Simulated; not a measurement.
# CdGa2Se4, r2SCAN: a self-consistent calculation at fixed positions

Program: an electronic-structure code (development build), plane waves with its own PAW datasets. The cell is a known structure type with other elements put in, at an estimated volume. It was generated, and needn't be a real material.

## Input

Lengths are in Å, energies in eV and positions fractional. Keys for the starting density, mixing and convergence are left out.

```yaml
crystal:
  lattice:
    - [0.0, 5.817222, 0.0]
    - [5.817222, 0.0, 0.0]
    - [2.908611, 2.908611, -5.637731]
  atoms:
    - { symbol: Cd, position: [0.0, 0.0, 0.0] }
    - { symbol: Ga, position: [0.75, 0.25, 0.5] }
    - { symbol: Ga, position: [0.5, 0.5, 0.0] }
    - { symbol: Se, position: [0.395, 0.405, 0.73] }
    - { symbol: Se, position: [0.595, 0.125, 0.27] }
    - { symbol: Se, position: [0.875, 0.865, 0.73] }
    - { symbol: Se, position: [0.135, 0.605, 0.27] }
kpoints:
  mp_grid: { grid: [4, 4, 3], shift: [0.5, 0.5, 0.5] }
magnetization:
  spin_polarized: false
scf:
  occupations: { method: gaussian, width: 0.0139 }
  lower_state_search: "off"
hamiltonian:
  pseudopotentials: { kind: paw }
  xc: r2scan
basis:
  ecutwfc: 500
```

## Result

- Free energy: -37766.3964 eV per cell, -5395.1995 eV per atom (its zero depends on the PAW datasets)
- Energy extrapolated to zero smearing: -37766.3964 eV per cell
- Valence electrons: 110
- k-points at the start of the run: 24
- Spin: not polarised

Electrons near each atom are the smooth valence density's integral over a sphere (radii in Å: Cd 1.40, Ga 1.40, Se 1.40). The spheres may overlap, only waves up to 11 Å⁻¹ are summed, and the values aren't ionic charges.

| Atom | Electrons |
|---|---|
| Cd 1 | 18.68 |
| Ga 2 | 11.99 |
| Ga 3 | 12.00 |
| Se 4 | 15.05 |
| Se 5 | 15.05 |
| Se 6 | 15.05 |
| Se 7 | 15.05 |

Long-wave Fourier components of the smooth valence density, as its integral over the cell times exp(-iG·r), in electrons:

| h k l | d, Å | Re | Im |
|---|---|---|---|
| 0 0 1 | 5.638 | 10.4 | 0.00 |
| 0 1 0 | 5.170 | 2.55 | -9.77 |
| 0 1 1 | 5.170 | 2.55 | 9.77 |
| 1 0 0 | 5.170 | 2.55 | 9.77 |
| 1 0 1 | 5.170 | 2.55 | -9.77 |
| 1 1 1 | 4.113 | 16.1 | 0.00 |
| 1 -1 0 | 4.113 | 16.1 | 0.00 |
| 1 1 0 | 3.323 | 33.3 | 45.6 |
| 1 1 2 | 3.323 | 33.3 | -45.6 |
| 1 -1 1 | 3.323 | 33.3 | 45.6 |
| 1 -1 -1 | 3.323 | 33.3 | -45.6 |
| 0 1 2 | 3.157 | 8.18 | -9.87 |
| 0 1 -1 | 3.157 | 8.18 | 9.87 |
| 1 0 2 | 3.157 | 8.18 | 9.87 |

This state isn't known to be the ground state.
